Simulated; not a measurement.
# I2, PBE: a self-consistent calculation at fixed positions

Program: an electronic-structure code (development build), plane waves with its own PAW datasets. The system is an isolated atom, molecule or cluster in a periodic box.

## Input

Lengths are in Å, energies in eV and positions fractional. Keys for the starting density, mixing and convergence are left out.

```yaml
crystal:
  lattice:
    - [7.34752, 0.0, 0.0]
    - [0.0, 6.239456, 0.0]
    - [0.0, 0.0, 7.849866]
  atoms:
    - { symbol: I, position: [0.793213, 0.058952, 0.424387] }
    - { symbol: I, position: [0.575968, 0.102364, 0.671258] }
kpoints:
  mp_grid: { grid: [1, 1, 1], shift: [0.0, 0.0, 0.0] }
magnetization:
  spin_polarized: false
scf:
  occupations: { method: fermi_dirac }
  lower_state_search: "off"
hamiltonian:
  pseudopotentials: { kind: paw }
  xc: pbe
basis:
  ecutwfc: 420
```

## Result

- Free energy: -15025.2107 eV per cell, -7512.6053 eV per atom (its zero depends on the PAW datasets)
- Energy extrapolated to zero smearing: -15025.2107 eV per cell
- Valence electrons: 34
- k-points at the start of the run: 1
- Spin: not polarised

Electrons near each atom are the smooth valence density's integral over a sphere (radii in Å: I 1.40). The spheres may overlap, only waves up to 11 Å⁻¹ are summed, and the values aren't ionic charges.

| Atom | Electrons |
|---|---|
| I 1 | 15.10 |
| I 2 | 15.10 |

Long-wave Fourier components of the smooth valence density, as its integral over the cell times exp(-iG·r), in electrons:

| h k l | d, Å | Re | Im |
|---|---|---|---|
| 0 0 1 | 7.850 | -21.3 | 6.59 |
| 1 0 0 | 7.348 | -9.52 | 21.9 |
| 0 1 0 | 6.239 | 25.5 | -14.2 |
| 1 0 1 | 5.364 | 3.08 | -27.7 |
| 1 0 -1 | 5.364 | 2.09 | -2.42 |
| 0 1 1 | 4.884 | -11.6 | 12.1 |
| 0 1 -1 | 4.884 | -21.4 | 4.47 |
| 1 1 0 | 4.756 | 2.19 | 22.8 |
| 1 -1 0 | 4.756 | -14.6 | 11.2 |
| 1 1 1 | 4.068 | -9.30 | -22.2 |
| 1 1 -1 | 4.068 | 1.27 | -6.10 |
| 1 -1 1 | 4.068 | 14.3 | -20.1 |
| 1 -1 -1 | 4.068 | -0.54 | 0.20 |
| 0 0 2 | 3.925 | 0.45 | -0.31 |

This state isn't known to be the ground state.
